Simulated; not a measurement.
# Ag2F6Rb2, PBE: a self-consistent calculation at fixed positions

Program: an electronic-structure code (development build), plane waves with its own PAW datasets. The cell is strained, with displaced atoms. It was generated, and needn't be a real material.

## Input

Lengths are in Å, energies in eV and positions fractional. Keys for the starting density, mixing and convergence are left out.

```yaml
crystal:
  lattice:
    - [-3.206057, 3.182077, 4.270271]
    - [3.175782, -3.170912, 4.239166]
    - [3.2224, 3.187254, -4.26189]
  atoms:
    - { symbol: Ag, position: [0.475307, 0.957444, 0.457789] }
    - { symbol: Ag, position: [0.988983, 0.479894, 0.452203] }
    - { symbol: F, position: [0.747598, 0.302459, 0.515038] }
    - { symbol: F, position: [0.226154, 0.778454, 0.520386] }
    - { symbol: Rb, position: [0.227284, 0.240456, 0.964296] }
    - { symbol: Rb, position: [0.775179, 0.746014, 0.986812] }
    - { symbol: F, position: [0.754418, 0.241526, 0.948092] }
    - { symbol: F, position: [0.221149, 0.278609, 0.521543] }
    - { symbol: F, position: [0.237655, 0.819828, 0.063142] }
    - { symbol: F, position: [0.741239, 0.782261, 0.475853] }
kpoints:
  mp_grid: { grid: [4, 4, 4], shift: [0.0, 0.5, 0.5] }
magnetization:
  spin_polarized: false
scf:
  occupations: { method: gaussian, width: 0.2404 }
  lower_state_search: "off"
hamiltonian:
  pseudopotentials: { kind: paw }
  xc: pbe
basis:
  ecutwfc: 420
```

## Result

- Free energy: -26566.3652 eV per cell, -2656.6365 eV per atom (its zero depends on the PAW datasets)
- Energy extrapolated to zero smearing: -26566.3152 eV per cell
- Valence electrons: 98
- k-points at the start of the run: 32
- Spin: not polarised

Electrons near each atom are the smooth valence density's integral over a sphere (radii in Å: Ag 1.40, F 0.96, Rb 1.40). The spheres may overlap, only waves up to 11 Å⁻¹ are summed, and the values aren't ionic charges.

| Atom | Electrons |
|---|---|
| Ag 1 | 18.33 |
| Ag 2 | 18.12 |
| F 3 | 6.65 |
| F 4 | 6.70 |
| Rb 5 | 7.46 |
| Rb 6 | 7.46 |
| F 7 | 6.65 |
| F 8 | 6.68 |
| F 9 | 6.75 |
| F 10 | 6.67 |

Long-wave Fourier components of the smooth valence density, as the integral over the cell of the density times exp(-iG·r), in electrons:

| h k l | d, Å | Re | Im |
|---|---|---|---|
| 1 0 -1 | 5.131 | 2.86 | 1.55 |
| 1 0 0 | 5.106 | 4.54 | -1.13 |
| 0 1 0 | 5.096 | 2.08 | 1.76 |
| 0 1 -1 | 5.093 | -3.20 | -2.25 |
| 0 0 1 | 4.526 | -31.0 | -5.82 |
| 1 -1 0 | 4.502 | -30.5 | -0.99 |
| 1 1 -1 | 4.255 | 30.5 | 0.28 |
| 1 -1 -1 | 3.199 | 24.1 | -11.8 |
| 1 -1 1 | 3.185 | 23.5 | 2.99 |
| 1 1 -2 | 3.105 | -22.7 | 9.33 |
| 2 0 -1 | 3.103 | -22.7 | 7.53 |
| 1 1 0 | 3.095 | -22.2 | -11.0 |
| 0 2 -1 | 3.082 | -23.8 | -6.84 |
| 1 0 -2 | 2.719 | 11.0 | -0.22 |

This state isn't known to be the ground state.
